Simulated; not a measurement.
# H2Y2CCuCl2O4, r2SCAN: a self-consistent calculation at fixed positions

Program: an electronic-structure code (development build), plane waves with its own PAW datasets. The cell is a stack of two films. It was generated, and needn't be a real material.

## Input

Lengths are in Å, energies in eV and positions fractional. Keys for the starting density, mixing and convergence are left out.

```yaml
crystal:
  lattice:
    - [3.558141, -0.003225, -0.001854]
    - [1.785994, -7.649177, -0.001607]
    - [-0.003307, 0.000565, 6.348407]
  atoms:
    - { symbol: H, position: [0.665098, 0.306099, 0.307886] }
    - { symbol: H, position: [0.227032, 0.209022, 0.072048] }
    - { symbol: "Y", position: [0.793645, 0.020374, 0.161078] }
    - { symbol: "Y", position: [0.066966, 0.519489, 0.240343] }
    - { symbol: C, position: [0.465755, 0.759599, 0.191131] }
    - { symbol: Cu, position: [0.889729, 0.071059, 0.821131] }
    - { symbol: Cl, position: [0.776206, 0.309863, 0.557197] }
    - { symbol: Cl, position: [0.124573, 0.596529, 0.601032] }
    - { symbol: O, position: [0.462637, 0.825824, 0.721711] }
    - { symbol: O, position: [0.233873, 0.335424, 0.918112] }
    - { symbol: O, position: [0.97083, 0.95761, 0.565115] }
    - { symbol: O, position: [0.365842, 0.070382, 0.802153] }
kpoints:
  mp_grid: { grid: [5, 3, 3], shift: [0.0, 0.0, 0.0] }
magnetization:
  spin_polarized: false
scf:
  occupations: { method: fermi_dirac }
  lower_state_search: "off"
hamiltonian:
  pseudopotentials: { kind: paw }
  xc: r2scan
basis:
  ecutwfc: 500
```

## Result

- Free energy: -19060.5699 eV per cell, -1588.3808 eV per atom (its zero depends on the PAW datasets)
- Energy extrapolated to zero smearing: -19060.4462 eV per cell
- Valence electrons: 85
- k-points at the start of the run: 23
- Spin: not polarised

Electrons near each atom are the smooth valence density's integral over a sphere (radii in Å: H 0.66, Y 1.40, C 1.06, Cu 1.40, Cl 1.28, O 0.95). The spheres may overlap, only waves up to 11 Å⁻¹ are summed, and the values aren't ionic charges.

| Atom | Electrons |
|---|---|
| H 1 | 0.63 |
| H 2 | 0.61 |
| Y 3 | 8.94 |
| Y 4 | 8.89 |
| C 5 | 3.30 |
| Cu 6 | 20.06 |
| Cl 7 | 6.21 |
| Cl 8 | 6.25 |
| O 9 | 5.19 |
| O 10 | 5.42 |
| O 11 | 5.43 |
| O 12 | 5.64 |

Long-wave Fourier components of the smooth valence density, as its integral over the cell times exp(-iG·r), in electrons:

| h k l | d, Å | Re | Im |
|---|---|---|---|
| 0 1 0 | 7.648 | 19.3 | -8.79 |
| 0 0 1 | 6.348 | 4.67 | 16.7 |
| 0 1 -1 | 4.885 | 2.02 | -26.9 |
| 0 1 1 | 4.884 | 17.9 | 11.5 |
| 0 2 0 | 3.824 | 19.1 | -9.14 |
| 1 1 0 | 3.467 | 9.77 | 9.45 |
| 1 0 0 | 3.464 | 17.2 | 5.10 |
| 0 2 -1 | 3.276 | -3.14 | -7.90 |
| 0 2 1 | 3.275 | 10.0 | -4.27 |
| 0 0 2 | 3.174 | -17.2 | -0.15 |
| 1 1 -1 | 3.044 | -8.31 | -8.10 |
| 1 0 -1 | 3.042 | -1.01 | -4.06 |
| 1 1 1 | 3.041 | 0.13 | 12.3 |
| 1 0 1 | 3.040 | -1.40 | 2.09 |

This state isn't known to be the ground state.
